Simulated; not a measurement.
# Lu6In2Fe, revPBE with spin-orbit coupling: a self-consistent calculation at fixed positions

Program: an electronic-structure code (development build), plane waves with its own PAW datasets. The cell is a known structure type with other elements put in, then strained and with its atoms displaced. It was generated, and needn't be a real material.

## Input

Lengths are in Å, energies in eV and positions fractional. Keys for the starting density, mixing and convergence are left out.

```yaml
crystal:
  lattice:
    - [7.803266, 0.085849, -0.001404]
    - [-3.827286, 6.752929, 0.023276]
    - [-0.000723, 0.013426, 4.03349]
  atoms:
    - { symbol: Lu, position: [0.590662, 0.985429, 0.495788] }
    - { symbol: Lu, position: [0.399802, 0.394932, 0.499947] }
    - { symbol: Lu, position: [0.998523, 0.601168, 0.521986] }
    - { symbol: In, position: [0.343664, 0.686531, 0.997483] }
    - { symbol: In, position: [0.707366, 0.364294, 0.041734] }
    - { symbol: Lu, position: [0.239091, 0.994943, 0.023974] }
    - { symbol: Lu, position: [0.769291, 0.770777, 0.050609] }
    - { symbol: Lu, position: [0.024131, 0.255851, 0.984479] }
    - { symbol: Fe, position: [0.990454, 0.951977, 0.515491] }
kpoints:
  mp_grid: { grid: [3, 3, 5], shift: [0.0, 0.5, 0.0] }
magnetization:
  noncollinear: true
  spin_orbit: true
scf:
  occupations: { method: gaussian, width: 0.031 }
hamiltonian:
  pseudopotentials: { kind: paw_fr }
  xc: revpbe
basis:
  ecutwfc: 420
```

## Result

- Free energy: -104245.8929 eV per cell, -11582.8770 eV per atom (its zero depends on the PAW datasets)
- Energy extrapolated to zero smearing: -104245.8915 eV per cell
- Valence electrons: 192
- k-points at the start of the run: 23
- Spin: spinor wavefunctions, with every site's spin moment under 0.01 μB

Electrons near each atom are the smooth valence density's integral over a sphere (radii in Å: Lu 1.40, In 1.40, Fe 1.40). The spheres may overlap, only waves up to 11 Å⁻¹ are summed, and the values aren't ionic charges.

| Atom | Electrons |
|---|---|
| Lu 1 | 22.81 |
| Lu 2 | 22.78 |
| Lu 3 | 22.94 |
| In 4 | 11.77 |
| In 5 | 11.72 |
| Lu 6 | 23.02 |
| Lu 7 | 23.11 |
| Lu 8 | 22.91 |
| Fe 9 | 15.85 |

Long-wave Fourier components of the smooth valence density, as its integral over the cell times exp(-iG·r), in electrons:

| h k l | d, Å | Re | Im |
|---|---|---|---|
| 1 0 0 | 6.831 | 17.6 | -2.04 |
| 0 1 0 | 6.795 | 13.5 | 8.65 |
| 1 -1 0 | 6.703 | 14.7 | -3.94 |
| 0 0 1 | 4.033 | 4.38 | -6.10 |
| 1 1 0 | 3.955 | -18.8 | 4.32 |
| 2 -1 0 | 3.901 | -6.32 | -10.4 |
| 1 -2 0 | 3.881 | -10.9 | 3.24 |
| 0 1 1 | 3.478 | 14.3 | -7.26 |
| 1 0 1 | 3.478 | 20.2 | 2.83 |
| 1 0 -1 | 3.469 | 8.81 | -8.32 |
| 1 -1 -1 | 3.462 | 14.3 | 8.68 |
| 0 1 -1 | 3.458 | 6.35 | -0.07 |
| 1 -1 1 | 3.450 | 5.55 | -1.42 |
| 2 0 0 | 3.416 | 14.9 | 2.55 |

This state isn't known to be the ground state.
